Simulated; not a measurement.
# TaSe2Sn, PBE: a self-consistent calculation at fixed positions

Program: an electronic-structure code (development build), plane waves with its own PAW datasets. The cell is a known structure type with other elements put in, at an estimated volume. It was generated, and needn't be a real material.

## Input

Lengths are in Å, energies in eV and positions fractional. Keys for the starting density, mixing and convergence are left out.

```yaml
crystal:
  lattice:
    - [3.337089, 0.0, 0.0]
    - [-1.668544, 2.890006, 0.0]
    - [0.0, 0.0, 9.070284]
  atoms:
    - { symbol: Ta, position: [0.3333, 0.6667, 0.5] }
    - { symbol: Se, position: [0.0, 0.0, 0.31] }
    - { symbol: Se, position: [0.0, 0.0, 0.69] }
    - { symbol: Sn, position: [0.0, 0.0, 0.0] }
kpoints:
  mp_grid: { grid: [6, 6, 2], shift: [0.0, 0.0, 0.0] }
magnetization:
  spin_polarized: false
scf:
  occupations: { method: fermi_dirac }
  lower_state_search: "off"
hamiltonian:
  pseudopotentials: { kind: paw }
  xc: pbe
basis:
  ecutwfc: 420
```

## Result

- Free energy: -26896.9906 eV per cell, -6724.2477 eV per atom (its zero depends on the PAW datasets)
- Energy extrapolated to zero smearing: -26896.9635 eV per cell
- Valence electrons: 59
- k-points at the start of the run: 26
- Spin: not polarised

Electrons near each atom are the smooth valence density's integral over a sphere (radii in Å: Ta 1.40, Se 1.40, Sn 1.40). The spheres may overlap, only waves up to 11 Å⁻¹ are summed, and the values aren't ionic charges.

| Atom | Electrons |
|---|---|
| Ta 1 | 11.37 |
| Se 2 | 15.28 |
| Se 3 | 15.28 |
| Sn 4 | 12.10 |

Long-wave Fourier components of the smooth valence density, as the integral over the cell of the density times exp(-iG·r), in electrons:

| h k l | d, Å | Re | Im |
|---|---|---|---|
| 0 0 1 | 9.070 | -10.2 | 0.00 |
| 0 0 2 | 4.535 | 0.66 | 0.00 |
| 0 0 3 | 3.023 | 21.5 | 0.00 |
| 0 1 0 | 2.890 | 25.9 | 5.42 |
| 1 0 0 | 2.890 | 25.9 | -5.42 |
| 1 -1 0 | 2.890 | 25.9 | 5.42 |
| 0 1 1 | 2.754 | 2.88 | -5.07 |
| 0 1 -1 | 2.754 | 2.88 | -5.07 |
| 1 0 1 | 2.754 | 2.88 | 5.07 |
| 1 0 -1 | 2.754 | 2.88 | 5.07 |
| 1 -1 1 | 2.754 | 2.88 | -5.07 |
| 1 -1 -1 | 2.754 | 2.88 | -5.07 |
| 0 1 2 | 2.437 | -9.46 | 4.21 |
| 0 1 -2 | 2.437 | -9.46 | 4.21 |

This state isn't known to be the ground state.
